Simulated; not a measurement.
# S4GaInCd, r2SCAN: a self-consistent calculation at fixed positions

Program: an electronic-structure code (development build), plane waves with its own PAW datasets. The cell is a slab in vacuum. It was generated, and needn't be a real material.

## Input

Lengths are in Å, energies in eV and positions fractional. Keys for the starting density, mixing and convergence are left out.

```yaml
crystal:
  lattice:
    - [3.886955, 0.0, 0.0]
    - [-0.032085, -12.662986, 0.0]
    - [0.0, 0.0, 19.32325379]
  atoms:
    - { symbol: S, position: [0.745897, 0.342528, 0.50137179] }
    - { symbol: S, position: [0.261878, 0.099537, 0.43988451] }
    - { symbol: Ga, position: [0.243814, 0.285611, 0.44402734] }
    - { symbol: In, position: [0.25766, 0.808583, 0.44543186] }
    - { symbol: Cd, position: [0.764218, 0.540759, 0.50185326] }
    - { symbol: S, position: [0.232823, 0.923984, 0.56011549] }
    - { symbol: S, position: [0.252712, 0.605019, 0.44956717] }
kpoints:
  mp_grid: { grid: [5, 2, 1], shift: [0.5, 0.0, 0.0] }
magnetization:
  spin_polarized: false
scf:
  occupations: { method: fermi_dirac, width: 0.0538 }
  lower_state_search: "off"
hamiltonian:
  pseudopotentials: { kind: paw }
  xc: r2scan
efield:
  axis: 3
  dipole_correction: true
  amplitude: -0.141
basis:
  ecutwfc: 500
```

## Result

- Free energy: -21291.5445 eV per cell, -3041.6492 eV per atom (its zero depends on the PAW datasets)
- Energy extrapolated to zero smearing: -21291.5121 eV per cell
- Valence electrons: 70
- k-points at the start of the run: 6
- Spin: not polarised

Electrons near each atom are the smooth valence density's integral over a sphere (radii in Å: S 1.32, Ga 1.40, In 1.40, Cd 1.40). The spheres may overlap, only waves up to 11 Å⁻¹ are summed, and the values aren't ionic charges.

| Atom | Electrons |
|---|---|
| S 1 | 5.32 |
| S 2 | 4.96 |
| Ga 3 | 11.90 |
| In 4 | 11.25 |
| Cd 5 | 18.87 |
| S 6 | 4.90 |
| S 7 | 5.45 |

Long-wave Fourier components of the smooth valence density, as its integral over the cell times exp(-iG·r), in electrons:

| h k l | d, Å | Re | Im |
|---|---|---|---|
| 0 0 1 | 19.323 | -66.2 | -10.2 |
| 0 1 0 | 12.663 | -14.8 | 2.20 |
| 0 1 1 | 10.591 | 13.7 | -1.26 |
| 0 1 -1 | 10.591 | 16.7 | -2.93 |
| 0 0 2 | 9.662 | 56.0 | 18.3 |
| 0 1 2 | 7.681 | -13.8 | 0.36 |
| 0 1 -2 | 7.681 | -19.0 | 3.32 |
| 0 0 3 | 6.441 | -41.8 | -23.0 |
| 0 2 0 | 6.332 | 0.73 | 2.58 |
| 0 2 1 | 6.017 | -2.06 | 4.30 |
| 0 2 -1 | 6.017 | -0.82 | -8.54 |
| 0 1 3 | 5.741 | 14.4 | 0.21 |
| 0 1 -3 | 5.741 | 20.9 | -3.39 |
| 0 2 2 | 5.296 | 4.23 | -10.9 |

This state isn't known to be the ground state.
